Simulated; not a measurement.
# ClCs, r2SCAN: a self-consistent calculation at fixed positions

Program: an electronic-structure code (development build), plane waves with its own PAW datasets. The cell is a known structure type with other elements put in, at an estimated volume. It was generated, and needn't be a real material.

## Input

Lengths are in Å, energies in eV and positions fractional. Keys for the starting density, mixing and convergence are left out.

```yaml
crystal:
  lattice:
    - [0.0, 3.308062, 3.308062]
    - [3.308062, 0.0, 3.308062]
    - [3.308062, 3.308062, 0.0]
  atoms:
    - { symbol: Cl, position: [0.5, 0.5, 0.5] }
    - { symbol: Cs, position: [0.0, 0.0, 0.0] }
kpoints:
  mp_grid: { grid: [5, 5, 5], shift: [0.0, 0.0, 0.0] }
magnetization:
  spin_polarized: false
scf:
  occupations: { method: fermi_dirac }
  lower_state_search: "off"
hamiltonian:
  pseudopotentials: { kind: paw }
  xc: r2scan
basis:
  ecutwfc: 500
```

## Result

- Free energy: -6773.7940 eV per cell, -3386.8970 eV per atom (its zero depends on the PAW datasets)
- Energy extrapolated to zero smearing: -6773.7940 eV per cell
- Valence electrons: 16
- k-points at the start of the run: 10
- Spin: not polarised

Electrons near each atom are the smooth valence density's integral over a sphere (radii in Å: Cl 1.28, Cs 1.40). The spheres may overlap, only waves up to 11 Å⁻¹ are summed, and the values aren't ionic charges.

| Atom | Electrons |
|---|---|
| Cl 1 | 6.26 |
| Cs 2 | 6.72 |

Long-wave Fourier components of the smooth valence density, as its integral over the cell times exp(-iG·r), in electrons:

| h k l | d, Å | Re | Im |
|---|---|---|---|
| 0 0 1 | 3.820 | -0.29 | 0.00 |
| 0 1 0 | 3.820 | -0.29 | 0.00 |
| 1 0 0 | 3.820 | -0.29 | 0.00 |
| 1 1 1 | 3.820 | -0.29 | 0.00 |
| 0 1 1 | 3.308 | 7.70 | 0.00 |
| 1 0 1 | 3.308 | 7.70 | 0.00 |
| 1 1 0 | 3.308 | 7.70 | 0.00 |
| 0 1 -1 | 2.339 | 3.63 | 0.00 |
| 1 0 -1 | 2.339 | 3.63 | 0.00 |
| 1 1 2 | 2.339 | 3.63 | 0.00 |
| 1 2 1 | 2.339 | 3.63 | 0.00 |
| 1 -1 0 | 2.339 | 3.63 | 0.00 |
| 2 1 1 | 2.339 | 3.63 | 0.00 |
| 1 1 -1 | 1.995 | -0.73 | 0.00 |

This state isn't known to be the ground state.
